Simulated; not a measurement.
# Na2Al2Te4, r2SCAN: a self-consistent calculation at fixed positions

Program: an electronic-structure code (development build), plane waves with its own PAW datasets. The cell is a known structure type with other elements put in, then strained and with its atoms displaced. It was generated, and needn't be a real material.

## Input

Lengths are in Å, energies in eV and positions fractional. Keys for the starting density, mixing and convergence are left out.

```yaml
crystal:
  lattice:
    - [-3.798307, 3.884191, 3.690698]
    - [3.786802, -3.89674, 3.691894]
    - [4.227068, 4.325501, -3.705077]
  atoms:
    - { symbol: Na, position: [0.225244, 0.213905, 0.950984] }
    - { symbol: Na, position: [0.751162, 0.763066, 0.973186] }
    - { symbol: Al, position: [0.739735, 0.224331, 0.497406] }
    - { symbol: Al, position: [0.232965, 0.724305, 0.466182] }
    - { symbol: Te, position: [0.669042, 0.195431, 0.849797] }
    - { symbol: Te, position: [0.190767, 0.376381, 0.491679] }
    - { symbol: Te, position: [0.335916, 0.80926, 0.107938] }
    - { symbol: Te, position: [0.851534, 0.690528, 0.523221] }
kpoints:
  mp_grid: { grid: [4, 4, 3], shift: [0.5, 0.5, 0.0] }
magnetization:
  spin_polarized: false
scf:
  occupations: { method: fermi_dirac, width: 0.0232 }
  lower_state_search: "off"
hamiltonian:
  pseudopotentials: { kind: paw }
  xc: r2scan
basis:
  ecutwfc: 500
```

## Result

- Free energy: -32042.0689 eV per cell, -4005.2586 eV per atom (its zero depends on the PAW datasets)
- Energy extrapolated to zero smearing: -32042.0689 eV per cell
- Valence electrons: 88
- k-points at the start of the run: 24
- Spin: not polarised

Electrons near each atom are the smooth valence density's integral over a sphere (radii in Å: Na 1.40, Al 1.40, Te 1.40). The spheres may overlap, only waves up to 11 Å⁻¹ are summed, and the values aren't ionic charges.

| Atom | Electrons |
|---|---|
| Na 1 | 8.16 |
| Na 2 | 8.16 |
| Al 3 | 1.78 |
| Al 4 | 2.14 |
| Te 5 | 14.13 |
| Te 6 | 14.34 |
| Te 7 | 14.10 |
| Te 8 | 14.21 |

Long-wave Fourier components of the smooth valence density, as the integral over the cell of the density times exp(-iG·r), in electrons:

| h k l | d, Å | Re | Im |
|---|---|---|---|
| 0 0 1 | 6.038 | 3.22 | 7.17 |
| 0 1 -1 | 5.488 | 6.11 | -1.31 |
| 1 0 0 | 5.470 | 0.78 | -1.42 |
| 1 -1 0 | 5.432 | -1.65 | 1.23 |
| 1 0 -1 | 5.427 | -2.61 | -0.24 |
| 0 1 0 | 5.411 | -2.66 | 3.15 |
| 1 -1 1 | 4.088 | -5.28 | 1.58 |
| 1 -1 -1 | 3.990 | -14.9 | -2.85 |
| 1 1 -1 | 3.691 | 27.2 | -9.05 |
| 0 1 -2 | 3.388 | -33.3 | 7.10 |
| 1 0 1 | 3.376 | -29.9 | 0.44 |
| 1 0 -2 | 3.345 | 23.0 | -5.06 |
| 0 1 1 | 3.334 | 31.1 | 0.78 |
| 1 -2 1 | 3.158 | 32.1 | 6.61 |

This state isn't known to be the ground state.
